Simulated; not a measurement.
# BiFeO3, a composed functional: a self-consistent calculation at fixed positions

Program: an electronic-structure code (development build), plane waves with its own PAW datasets. The cell is a known structure type with other elements put in, at an estimated volume. It was generated, and needn't be a real material.

## Input

Lengths are in Å, energies in eV and positions fractional. Keys for the starting density, mixing and convergence are left out.

```yaml
crystal:
  lattice:
    - [3.933542, 0.0, 0.0]
    - [0.0, 3.933542, 0.0]
    - [0.0, 0.0, 3.933542]
  atoms:
    - { symbol: Bi, position: [0.0, 0.0, 0.0] }
    - { symbol: Fe, position: [0.5, 0.5, 0.5], spin: 4.0 }
    - { symbol: O, position: [0.0, 0.5, 0.5] }
    - { symbol: O, position: [0.5, 0.0, 0.5] }
    - { symbol: O, position: [0.5, 0.5, 0.0] }
kpoints:
  mp_grid: { grid: [5, 5, 5], shift: [0, 0, 0] }
magnetization:
  spin_polarized: true
scf:
  occupations: { method: fermi_dirac }
hamiltonian:
  pseudopotentials: { kind: paw }
  xc:
    exchange: pbe
    correlation: pbe
    exx: [{ coeff: 0.316, omega: 0.44 }, { coeff: 0.078 }]
basis:
  ecutwfc: 420
```

## Result

- Free energy: -18578.7447 eV per cell, -3715.7489 eV per atom (its zero depends on the PAW datasets)
- Energy extrapolated to zero smearing: -18578.7446 eV per cell
- Valence electrons: 49
- k-points at the start of the run: 10
- Spin: collinear
- Total spin moment of the cell: about 5.0 μB

Electrons near each atom are the smooth valence density's integral over a sphere (radii in Å: Bi 1.40, Fe 1.40, O 0.95). The spheres may overlap, only waves up to 11 Å⁻¹ are summed, and the values aren't ionic charges. The spin moments are the program's own, from other spheres that don't overlap.

| Atom | Electrons | Spin moment, μB |
|---|---|---|
| Bi 1 | 12.26 | -0.01 |
| Fe 2 | 16.15 | 4.09 |
| O 3 | 5.72 | 0.20 |
| O 4 | 5.72 | 0.20 |
| O 5 | 5.72 | 0.20 |

Long-wave Fourier components of the smooth valence density, as its integral over the cell times exp(-iG·r), in electrons:

| h k l | d, Å | Re | Im |
|---|---|---|---|
| 0 0 1 | 3.933 | -8.05 | 0.00 |
| 0 1 0 | 3.933 | -8.05 | 0.00 |
| 1 0 0 | 3.933 | -8.05 | 0.00 |
| 0 1 1 | 2.781 | 13.5 | 0.00 |
| 0 1 -1 | 2.781 | 13.5 | 0.00 |
| 1 0 1 | 2.781 | 13.5 | 0.00 |
| 1 0 -1 | 2.781 | 13.5 | 0.00 |
| 1 1 0 | 2.781 | 13.5 | 0.00 |
| 1 -1 0 | 2.781 | 13.5 | 0.00 |
| 1 1 1 | 2.271 | 6.95 | 0.00 |
| 1 1 -1 | 2.271 | 6.95 | 0.00 |
| 1 -1 1 | 2.271 | 6.95 | 0.00 |
| 1 -1 -1 | 2.271 | 6.95 | 0.00 |
| 0 0 2 | 1.967 | 21.4 | 0.00 |

This state isn't known to be the ground state.
